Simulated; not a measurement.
# Si3Co6Nd3, PBE: a self-consistent calculation at fixed positions

Program: an electronic-structure code (development build), plane waves with its own PAW datasets. The cell is a known structure type with other elements put in, then strained and with its atoms displaced. It was generated, and needn't be a real material.

## Input

Lengths are in Å, energies in eV and positions fractional. Keys for the starting density, mixing and convergence are left out.

```yaml
crystal:
  lattice:
    - [2.757897, 4.671668, 0.057553]
    - [-2.731697, 4.656542, 0.020949]
    - [0.053176, 0.065842, 7.994004]
  atoms:
    - { symbol: Si, position: [0.510079, 0.487693, 0.495346] }
    - { symbol: Si, position: [0.483641, 0.030656, 0.826368] }
    - { symbol: Si, position: [0.001552, 0.504258, 0.167672] }
    - { symbol: Co, position: [0.138916, 0.156997, 0.994564] }
    - { symbol: Co, position: [0.838644, 0.299015, 0.336282] }
    - { symbol: Co, position: [0.699571, 0.129889, 0.674966] }
    - { symbol: Co, position: [0.860282, 0.849063, 0.997209] }
    - { symbol: Co, position: [0.145109, 0.695111, 0.336554] }
    - { symbol: Co, position: [0.319666, 0.837362, 0.672462] }
    - { symbol: Nd, position: [0.485364, 0.494945, 0.002802] }
    - { symbol: Nd, position: [0.515088, 0.994686, 0.336366] }
    - { symbol: Nd, position: [0.997532, 0.503523, 0.684318] }
kpoints:
  mp_grid: { grid: [4, 4, 3], shift: [0.5, 0.5, 0.0] }
magnetization:
  spin_polarized: false
scf:
  occupations: { method: fermi_dirac }
  lower_state_search: "off"
hamiltonian:
  pseudopotentials: { kind: paw }
  xc: pbe
basis:
  ecutwfc: 420
```

## Result

- Free energy: -54654.0247 eV per cell, -4554.5021 eV per atom (its zero depends on the PAW datasets)
- Energy extrapolated to zero smearing: -54653.1293 eV per cell
- Valence electrons: 156
- k-points at the start of the run: 24
- Spin: not polarised

Electrons near each atom are the smooth valence density's integral over a sphere (radii in Å: Si 1.40, Co 1.39, Nd 1.40). The spheres may overlap, only waves up to 11 Å⁻¹ are summed, and the values aren't ionic charges.

| Atom | Electrons |
|---|---|
| Si 1 | 4.41 |
| Si 2 | 4.80 |
| Si 3 | 4.39 |
| Co 4 | 16.90 |
| Co 5 | 16.97 |
| Co 6 | 17.02 |
| Co 7 | 16.80 |
| Co 8 | 16.88 |
| Co 9 | 16.87 |
| Nd 10 | 11.59 |
| Nd 11 | 11.56 |
| Nd 12 | 11.58 |

Long-wave Fourier components of the smooth valence density, as its integral over the cell times exp(-iG·r), in electrons:

| h k l | d, Å | Re | Im |
|---|---|---|---|
| 0 0 1 | 7.993 | 1.57 | 2.34 |
| 1 0 0 | 4.742 | 12.9 | 1.66 |
| 0 1 0 | 4.720 | 12.9 | 0.99 |
| 1 1 0 | 4.664 | 12.6 | 4.29 |
| 1 0 1 | 4.114 | 10.1 | -12.6 |
| 0 1 -1 | 4.069 | 6.06 | -13.5 |
| 0 1 1 | 4.059 | 4.11 | 9.98 |
| 1 1 1 | 4.057 | -9.43 | -2.19 |
| 1 0 -1 | 4.043 | 8.06 | 8.51 |
| 1 1 -1 | 3.999 | -11.3 | 2.75 |
| 0 0 2 | 3.996 | -2.70 | 4.44 |
| 1 0 2 | 3.086 | 5.23 | 6.92 |
| 1 1 2 | 3.060 | -5.35 | 0.75 |
| 0 1 -2 | 3.054 | 0.75 | 5.01 |

This state isn't known to be the ground state.
